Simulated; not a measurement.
# Li2PbS4Si, a composed functional: a self-consistent calculation at fixed positions

Program: an electronic-structure code (development build), plane waves with its own PAW datasets. The cell is a crystal's, with a point defect. It was generated, and needn't be a real material.

## Input

Lengths are in Å, energies in eV and positions fractional. Keys for the starting density, mixing and convergence are left out.

```yaml
crystal:
  lattice:
    - [-3.198597, 3.17281, 3.792731]
    - [3.084641, -3.246599, 3.759169]
    - [3.116225, 3.164227, -3.854388]
  atoms:
    - { symbol: Li, position: [0.75, 0.241882, 0.506791] }
    - { symbol: Li, position: [0.258282, 0.743762, 0.489439] }
    - { symbol: Pb, position: [0.498135, 0.496054, 0.003355] }
    - { symbol: S, position: [0.017671, 0.019525, 0.996709] }
    - { symbol: Si, position: [0.349474, 0.341838, 0.380903] }
    - { symbol: S, position: [0.649746, 0.037452, 0.998789] }
    - { symbol: S, position: [0.962627, 0.960683, 0.610917] }
    - { symbol: S, position: [0.02751, 0.6397, 0.996895] }
kpoints:
  mp_grid: { grid: [4, 4, 4], shift: [0.5, 0.0, 0.0] }
magnetization:
  spin_polarized: false
scf:
  occupations: { method: fermi_dirac }
  lower_state_search: "off"
hamiltonian:
  pseudopotentials: { kind: paw }
  xc: { exchange: r2scan, correlation: pbe }
total_charge: -1
basis:
  ecutwfc: 500
```

## Result

- Free energy: -16584.6920 eV per cell, -2073.0865 eV per atom (its zero depends on the PAW datasets)
- Energy extrapolated to zero smearing: -16584.6451 eV per cell
- Valence electrons: 49
- k-points at the start of the run: 32
- Spin: not polarised

Electrons near each atom are the smooth valence density's integral over a sphere (radii in Å: Li 1.40, Pb 1.40, S 1.32, Si 1.40). The spheres may overlap, only waves up to 11 Å⁻¹ are summed, and the values aren't ionic charges.

| Atom | Electrons |
|---|---|
| Li 1 | 3.14 |
| Li 2 | 3.10 |
| Pb 3 | 11.93 |
| S 4 | 6.06 |
| Si 5 | 3.87 |
| S 6 | 5.48 |
| S 7 | 5.64 |
| S 8 | 5.48 |

Long-wave Fourier components of the smooth valence density, as its integral over the cell times exp(-iG·r), in electrons:

| h k l | d, Å | Re | Im |
|---|---|---|---|
| 0 1 -1 | 4.901 | -5.23 | -1.64 |
| 1 0 -1 | 4.864 | -4.33 | -1.19 |
| 1 0 0 | 4.805 | -2.02 | 1.10 |
| 0 1 0 | 4.719 | -2.10 | 0.47 |
| 1 -1 0 | 4.490 | 9.71 | 0.07 |
| 0 0 1 | 4.372 | 12.9 | 0.92 |
| 1 1 -1 | 3.774 | 2.90 | 1.10 |
| 1 -1 1 | 3.167 | 6.72 | 0.48 |
| 1 -1 -1 | 3.099 | 6.70 | -1.02 |
| 1 1 -2 | 2.909 | 11.2 | 7.29 |
| 2 0 -1 | 2.901 | 13.3 | -7.04 |
| 0 2 -1 | 2.878 | 13.5 | -6.60 |
| 1 1 0 | 2.808 | 12.3 | 5.88 |
| 1 -2 1 | 2.671 | -6.95 | 5.32 |

This state isn't known to be the ground state.
